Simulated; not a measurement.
# SrO5GeTe, a composed functional: a self-consistent calculation at fixed positions

Program: an electronic-structure code (development build), plane waves with its own PAW datasets. The cell is a crystal's, with a point defect. It was generated, and needn't be a real material.

## Input

Lengths are in Å, energies in eV and positions fractional. Keys for the starting density, mixing and convergence are left out.

```yaml
crystal:
  lattice:
    - [2.626558, 4.473998, 0.053888]
    - [-2.364611, 4.322763, 0.0311]
    - [0.02431, 0.052345, 5.454365]
  atoms:
    - { symbol: Sr, position: [0.980853, 0.026142, 0.989722] }
    - { symbol: O, position: [0.407705, 0.597293, 0.332242] }
    - { symbol: O, position: [0.989793, 0.384295, 0.307457] }
    - { symbol: O, position: [0.621639, 0.999917, 0.313144] }
    - { symbol: O, position: [0.997276, 0.636709, 0.710669] }
    - { symbol: O, position: [0.610045, 0.408051, 0.693881] }
    - { symbol: Ge, position: [0.667772, 0.686745, 0.50763] }
    - { symbol: Te, position: [0.328748, 0.345373, 0.524197] }
kpoints:
  mp_grid: { grid: [4, 4, 4], shift: [0.0, 0.5, 0.0] }
magnetization:
  spin_polarized: false
scf:
  occupations: { method: gaussian, width: 0.0127 }
  lower_state_search: "off"
hamiltonian:
  pseudopotentials: { kind: paw }
  xc:
    exchange: { pbe: { weight: 1.0, kappa: 0.471, mu: 0.1224 } }
    correlation: pbe
basis:
  ecutwfc: 420
```

## Result

- Free energy: -17405.3692 eV per cell, -2175.6712 eV per atom (its zero depends on the PAW datasets)
- Energy extrapolated to zero smearing: -17405.3692 eV per cell
- Valence electrons: 70
- k-points at the start of the run: 32
- Spin: not polarised

Electrons near each atom are the smooth valence density's integral over a sphere (radii in Å: Sr 1.40, O 0.95, Ge 1.40, Te 1.40). The spheres may overlap, only waves up to 11 Å⁻¹ are summed, and the values aren't ionic charges.

| Atom | Electrons |
|---|---|
| Sr 1 | 8.00 |
| O 2 | 5.84 |
| O 3 | 5.69 |
| O 4 | 5.80 |
| O 5 | 5.79 |
| O 6 | 5.82 |
| Ge 7 | 14.48 |
| Te 8 | 15.40 |

Long-wave Fourier components of the smooth valence density, as its integral over the cell times exp(-iG·r), in electrons:

| h k l | d, Å | Re | Im |
|---|---|---|---|
| 0 0 1 | 5.454 | -27.6 | -1.58 |
| 1 0 0 | 4.451 | -6.38 | 4.75 |
| 1 1 0 | 4.392 | -6.32 | 4.35 |
| 0 1 0 | 4.228 | -15.2 | 0.17 |
| 1 0 1 | 3.477 | 16.0 | 2.29 |
| 1 1 1 | 3.453 | 11.3 | 1.06 |
| 1 0 -1 | 3.420 | 17.8 | -3.16 |
| 1 1 -1 | 3.389 | 19.6 | -4.57 |
| 0 1 1 | 3.345 | 17.2 | -7.21 |
| 0 1 -1 | 3.338 | 18.6 | 3.05 |
| 0 0 2 | 2.727 | 5.94 | 1.66 |
| 2 1 0 | 2.593 | 9.15 | -4.25 |
| 1 -1 0 | 2.492 | 13.9 | 4.75 |
| 1 2 0 | 2.461 | 9.48 | -0.44 |

This state isn't known to be the ground state.
